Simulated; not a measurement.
# O8P2H4Rb2, r2SCAN: a self-consistent calculation at fixed positions

Program: an electronic-structure code (development build), plane waves with its own PAW datasets. The cell is strained, with displaced atoms. It was generated, and needn't be a real material.

## Input

Lengths are in Å, energies in eV and positions fractional. Keys for the starting density, mixing and convergence are left out.

```yaml
crystal:
  lattice:
    - [-0.050307, 5.204829, 3.580026]
    - [-0.102586, -5.360896, 3.810011]
    - [5.359296, 0.104486, -3.809024]
  atoms:
    - { symbol: O, position: [0.282123, 0.067459, 0.084501] }
    - { symbol: O, position: [0.967887, 0.213509, 0.947202] }
    - { symbol: O, position: [0.989216, 0.243401, 0.461352] }
    - { symbol: O, position: [0.776419, 0.529953, 0.522244] }
    - { symbol: P, position: [0.992336, 0.992251, 0.985825] }
    - { symbol: P, position: [0.749318, 0.246383, 0.525144] }
    - { symbol: H, position: [0.296866, 0.922864, 0.927282] }
    - { symbol: H, position: [0.021341, 0.368241, 0.072848] }
    - { symbol: H, position: [0.11373, 0.252665, 0.604693] }
    - { symbol: H, position: [0.664844, 0.521814, 0.416238] }
    - { symbol: Rb, position: [0.498995, 0.503353, 0.988234] }
    - { symbol: Rb, position: [0.283512, 0.802137, 0.513702] }
    - { symbol: O, position: [0.958133, 0.037903, 0.213764] }
    - { symbol: O, position: [0.798832, 0.752697, 0.786439] }
    - { symbol: O, position: [0.52699, 0.09688, 0.293452] }
    - { symbol: O, position: [0.789433, 0.231992, 0.720393] }
kpoints:
  mp_grid: { grid: [4, 4, 4], shift: [0.5, 0.5, 0.5] }
magnetization:
  spin_polarized: false
scf:
  occupations: { method: fermi_dirac, width: 0.0392 }
  lower_state_search: "off"
hamiltonian:
  pseudopotentials: { kind: paw }
  xc: r2scan
basis:
  ecutwfc: 500
```

## Result

- Free energy: -12667.6567 eV per cell, -791.7285 eV per atom (its zero depends on the PAW datasets)
- Energy extrapolated to zero smearing: -12667.6525 eV per cell
- Valence electrons: 80
- k-points at the start of the run: 32
- Spin: not polarised

Electrons near each atom are the smooth valence density's integral over a sphere (radii in Å: O 0.95, P 1.39, H 0.66, Rb 1.40). The spheres may overlap, only waves up to 11 Å⁻¹ are summed, and the values aren't ionic charges.

| Atom | Electrons |
|---|---|
| O 1 | 6.00 |
| O 2 | 6.20 |
| O 3 | 6.00 |
| O 4 | 6.15 |
| P 5 | 10.64 |
| P 6 | 10.85 |
| H 7 | 0.67 |
| H 8 | 1.25 |
| H 9 | 1.05 |
| H 10 | 1.69 |
| Rb 11 | 7.46 |
| Rb 12 | 7.46 |
| O 13 | 6.01 |
| O 14 | 6.16 |
| O 15 | 6.24 |
| O 16 | 6.34 |

Long-wave Fourier components of the smooth valence density, as the integral over the cell of the density times exp(-iG·r), in electrons:

| h k l | d, Å | Re | Im |
|---|---|---|---|
| 0 1 -1 | 5.425 | 11.2 | 9.06 |
| 0 0 1 | 5.279 | -0.75 | 0.52 |
| 1 -1 0 | 5.279 | 1.36 | 0.29 |
| 0 1 0 | 5.239 | 10.1 | -14.1 |
| 1 0 -1 | 5.236 | 10.2 | -10.7 |
| 1 0 0 | 5.109 | 9.68 | 11.1 |
| 1 -1 1 | 3.749 | 17.0 | 1.61 |
| 1 -1 -1 | 3.717 | 21.6 | 2.61 |
| 1 1 -1 | 3.690 | -0.47 | 2.18 |
| 1 -2 1 | 3.112 | 9.25 | -15.6 |
| 0 1 -2 | 3.112 | -10.4 | 0.32 |
| 0 2 -1 | 3.087 | 16.6 | 12.9 |
| 1 1 -2 | 3.086 | 10.7 | -17.0 |
| 1 -2 0 | 3.067 | -15.5 | -5.53 |

This state isn't known to be the ground state.
